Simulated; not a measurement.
# HfRb2F6, r2SCAN: a self-consistent calculation at fixed positions

Program: an electronic-structure code (development build), plane waves with its own PAW datasets. The cell is a known structure type with other elements put in, at an estimated volume. It was generated, and needn't be a real material.

## Input

Lengths are in Å, energies in eV and positions fractional. Keys for the starting density, mixing and convergence are left out.

```yaml
crystal:
  lattice:
    - [3.198791, 5.540467, 0.0]
    - [-3.198791, 5.540467, 0.0]
    - [0.0, 0.0, 5.005933]
  atoms:
    - { symbol: Hf, position: [0.0, 0.0, 0.0] }
    - { symbol: Rb, position: [0.3333, 0.3334, 0.692] }
    - { symbol: Rb, position: [0.6667, 0.6666, 0.308] }
    - { symbol: F, position: [0.16, 0.68, 0.198] }
    - { symbol: F, position: [0.16, 0.16, 0.198] }
    - { symbol: F, position: [0.68, 0.16, 0.198] }
    - { symbol: F, position: [0.84, 0.32, 0.802] }
    - { symbol: F, position: [0.32, 0.84, 0.802] }
    - { symbol: F, position: [0.84, 0.84, 0.802] }
kpoints:
  mp_grid: { grid: [3, 3, 4], shift: [0.0, 0.0, 0.5] }
magnetization:
  spin_polarized: false
scf:
  occupations: { method: fermi_dirac }
  lower_state_search: "off"
hamiltonian:
  pseudopotentials: { kind: paw }
  xc: r2scan
basis:
  ecutwfc: 500
```

## Result

- Free energy: -27162.9933 eV per cell, -3018.1104 eV per atom (its zero depends on the PAW datasets)
- Energy extrapolated to zero smearing: -27162.9933 eV per cell
- Valence electrons: 86
- k-points at the start of the run: 12
- Spin: not polarised

Electrons near each atom are the smooth valence density's integral over a sphere (radii in Å: Hf 1.40, Rb 1.40, F 0.96). The spheres may overlap, only waves up to 11 Å⁻¹ are summed, and the values aren't ionic charges.

| Atom | Electrons |
|---|---|
| Hf 1 | 24.32 |
| Rb 2 | 7.44 |
| Rb 3 | 7.44 |
| F 4 | 6.75 |
| F 5 | 6.75 |
| F 6 | 6.75 |
| F 7 | 6.75 |
| F 8 | 6.75 |
| F 9 | 6.75 |

Long-wave Fourier components of the smooth valence density, as its integral over the cell times exp(-iG·r), in electrons:

| h k l | d, Å | Re | Im |
|---|---|---|---|
| 0 1 0 | 5.540 | 24.0 | 0.00 |
| 1 1 0 | 5.540 | 24.0 | 0.00 |
| 1 0 0 | 5.540 | 24.0 | 0.00 |
| 0 0 1 | 5.006 | 29.7 | 0.00 |
| 0 1 1 | 3.714 | 23.2 | 0.00 |
| 0 1 -1 | 3.714 | 24.3 | 0.00 |
| 1 1 1 | 3.714 | 24.3 | 0.00 |
| 1 1 -1 | 3.714 | 23.2 | 0.00 |
| 1 0 1 | 3.714 | 23.2 | 0.00 |
| 1 0 -1 | 3.714 | 24.3 | 0.00 |
| 1 2 0 | 3.199 | 15.7 | 0.00 |
| 1 -1 0 | 3.199 | 15.7 | 0.00 |
| 2 1 0 | 3.199 | 15.7 | 0.00 |
| 0 2 0 | 2.770 | -3.16 | 0.00 |

This state isn't known to be the ground state.
